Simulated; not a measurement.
# CuCd2P2F8, r2SCAN +U: a self-consistent calculation at fixed positions

Program: an electronic-structure code (development build), plane waves with its own PAW datasets. The cell is a known structure type with other elements put in, at an estimated volume. It was generated, and needn't be a real material.

## Input

Lengths are in Å, energies in eV and positions fractional. Keys for the starting density, mixing and convergence are left out.

```yaml
crystal:
  lattice:
    - [4.96979, 0.0, 0.0]
    - [1.98396, 5.428467, 0.0]
    - [0.445636, 1.847187, 6.697751]
  atoms:
    - { symbol: Cu, position: [0.0, 0.0, 0.0], spin: 1.0 }
    - { symbol: Cd, position: [0.2932, 0.28014, 0.31066] }
    - { symbol: Cd, position: [0.7068, 0.71986, 0.68934] }
    - { symbol: P, position: [0.37203, 0.3199, 0.78682] }
    - { symbol: P, position: [0.62797, 0.6801, 0.21318] }
    - { symbol: F, position: [0.798, 0.3928, 0.3243] }
    - { symbol: F, position: [0.202, 0.6072, 0.6757] }
    - { symbol: F, position: [0.311, 0.6921, 0.1636] }
    - { symbol: F, position: [0.689, 0.3079, 0.8364] }
    - { symbol: F, position: [0.2297, 0.2256, 0.9932] }
    - { symbol: F, position: [0.7703, 0.7744, 0.0068] }
    - { symbol: F, position: [0.3801, 0.1346, 0.6523] }
    - { symbol: F, position: [0.6199, 0.8654, 0.3477] }
kpoints:
  mp_grid: { grid: [4, 4, 3], shift: [0.5, 0.5, 0.0] }
magnetization:
  spin_polarized: true
scf:
  occupations: { method: fermi_dirac }
hamiltonian:
  pseudopotentials: { kind: paw }
  xc: r2scan
  hubbard:
    sites: [{ species: Cu, l: d, u: 7.53, j: 0.91 }]
    projectors: all-electron-ortho-atomic
basis:
  ecutwfc: 500
```

## Result

- Free energy: -31147.7464 eV per cell, -2395.9805 eV per atom (its zero depends on the PAW datasets)
- Energy extrapolated to zero smearing: -31147.7073 eV per cell
- Valence electrons: 125
- k-points at the start of the run: 24
- Spin: collinear, with every site's spin moment under 0.01 μB

Electrons near each atom are the smooth valence density's integral over a sphere (radii in Å: Cu 1.40, Cd 1.40, P 1.39, F 0.96). The spheres may overlap, only waves up to 11 Å⁻¹ are summed, and the values aren't ionic charges.

| Atom | Electrons |
|---|---|
| Cu 1 | 18.72 |
| Cd 2 | 18.83 |
| Cd 3 | 18.83 |
| P 4 | 9.00 |
| P 5 | 9.00 |
| F 6 | 6.86 |
| F 7 | 6.86 |
| F 8 | 6.88 |
| F 9 | 6.88 |
| F 10 | 6.89 |
| F 11 | 6.89 |
| F 12 | 6.87 |
| F 13 | 6.87 |

Eigenvalues of the Hubbard occupation matrices (spin up; spin down):

- Cu 1 3d: 0.98 0.99 1.00 1.00 1.00; 0.98 0.99 1.00 1.00 1.00

Long-wave Fourier components of the smooth valence density, as its integral over the cell times exp(-iG·r), in electrons:

| h k l | d, Å | Re | Im |
|---|---|---|---|
| 0 0 1 | 6.698 | 12.4 | 0.00 |
| 0 1 0 | 5.233 | 3.80 | 0.00 |
| 0 1 1 | 4.787 | 3.73 | 0.00 |
| 1 0 0 | 4.665 | -4.64 | 0.00 |
| 1 1 0 | 4.277 | -21.7 | 0.00 |
| 1 1 1 | 3.958 | 23.4 | 0.00 |
| 1 0 -1 | 3.887 | 37.6 | 0.00 |
| 1 0 1 | 3.772 | 4.34 | 0.00 |
| 0 1 -1 | 3.677 | 30.1 | 0.00 |
| 0 0 2 | 3.349 | -13.6 | 0.00 |
| 1 1 -1 | 3.332 | 25.9 | 0.00 |
| 0 1 2 | 3.239 | 55.1 | 0.00 |
| 1 -1 0 | 3.012 | 38.8 | 0.00 |
| 1 -1 -1 | 2.945 | 7.22 | 0.00 |

This state isn't known to be the ground state.
